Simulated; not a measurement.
# SbNb4S8, a composed functional: a self-consistent calculation at fixed positions

Program: an electronic-structure code (development build), plane waves with its own PAW datasets. The cell is a slab in vacuum. It was generated, and needn't be a real material.

## Input

Lengths are in Å, energies in eV and positions fractional. Keys for the starting density, mixing and convergence are left out.

```yaml
crystal:
  lattice:
    - [6.943684, 0.0, 0.0]
    - [3.416626, 6.00266, 0.0]
    - [0.0, 0.0, 13.582643]
  atoms:
    - { symbol: Sb, position: [0.397555, 0.260943, 0.385599] }
    - { symbol: Nb, position: [0.794099, 0.794358, 0.210483] }
    - { symbol: Nb, position: [0.650479, 0.600115, 0.032095] }
    - { symbol: Nb, position: [0.823838, 0.333152, 0.215028] }
    - { symbol: Nb, position: [0.412584, 0.757851, 0.229545] }
    - { symbol: S, position: [0.484958, 0.455199, 0.115938] }
    - { symbol: S, position: [0.647828, 0.667486, 0.346029] }
    - { symbol: S, position: [0.457968, 0.010694, 0.116926] }
    - { symbol: S, position: [0.006308, 0.473964, 0.123894] }
    - { symbol: S, position: [0.150856, 0.131549, 0.334075] }
    - { symbol: S, position: [0.98667, 0.946986, 0.142552] }
    - { symbol: S, position: [0.172306, 0.64958, 0.326307] }
    - { symbol: S, position: [0.699172, 0.125014, 0.342416] }
kpoints:
  mp_grid: { grid: [3, 3, 1], shift: [0.5, 0.5, 0.0] }
magnetization:
  spin_polarized: false
scf:
  occupations: { method: fermi_dirac }
  lower_state_search: "off"
hamiltonian:
  pseudopotentials: { kind: paw }
  xc:
    exchange: { pbe: { weight: 1.0, kappa: 1.225, mu: 0.1973 } }
    correlation: lda
basis:
  ecutwfc: 420
```

## Result

- Free energy: -32212.1864 eV per cell, -2477.8605 eV per atom (its zero depends on the PAW datasets)
- Energy extrapolated to zero smearing: -32212.0763 eV per cell
- Valence electrons: 115
- k-points at the start of the run: 5
- Spin: not polarised

Electrons near each atom are the smooth valence density's integral over a sphere (radii in Å: Sb 1.40, Nb 1.40, S 1.32). The spheres may overlap, only waves up to 11 Å⁻¹ are summed, and the values aren't ionic charges.

| Atom | Electrons |
|---|---|
| Sb 1 | 13.74 |
| Nb 2 | 11.69 |
| Nb 3 | 11.48 |
| Nb 4 | 11.50 |
| Nb 5 | 11.74 |
| S 6 | 5.70 |
| S 7 | 5.68 |
| S 8 | 5.43 |
| S 9 | 5.66 |
| S 10 | 5.43 |
| S 11 | 5.53 |
| S 12 | 5.41 |
| S 13 | 6.00 |

Long-wave Fourier components of the smooth valence density, as its integral over the cell times exp(-iG·r), in electrons:

| h k l | d, Å | Re | Im |
|---|---|---|---|
| 0 0 1 | 13.583 | 12.9 | -84.8 |
| 0 0 2 | 6.791 | -27.9 | -6.84 |
| 1 0 0 | 6.035 | -16.9 | 14.0 |
| 0 1 0 | 6.003 | -9.88 | 5.61 |
| 1 1 0 | 5.987 | -4.27 | -11.0 |
| 1 0 1 | 5.515 | 10.7 | 23.5 |
| 1 0 -1 | 5.515 | -7.70 | 8.09 |
| 0 1 1 | 5.490 | -4.05 | 18.4 |
| 0 1 -1 | 5.490 | -14.0 | 13.1 |
| 1 1 1 | 5.478 | -2.93 | -16.3 |
| 1 1 -1 | 5.478 | 9.60 | -19.0 |
| 0 0 3 | 4.527 | 3.09 | -5.22 |
| 1 0 2 | 4.511 | 7.60 | -11.7 |
| 1 0 -2 | 4.511 | -21.8 | 3.50 |

This state isn't known to be the ground state.
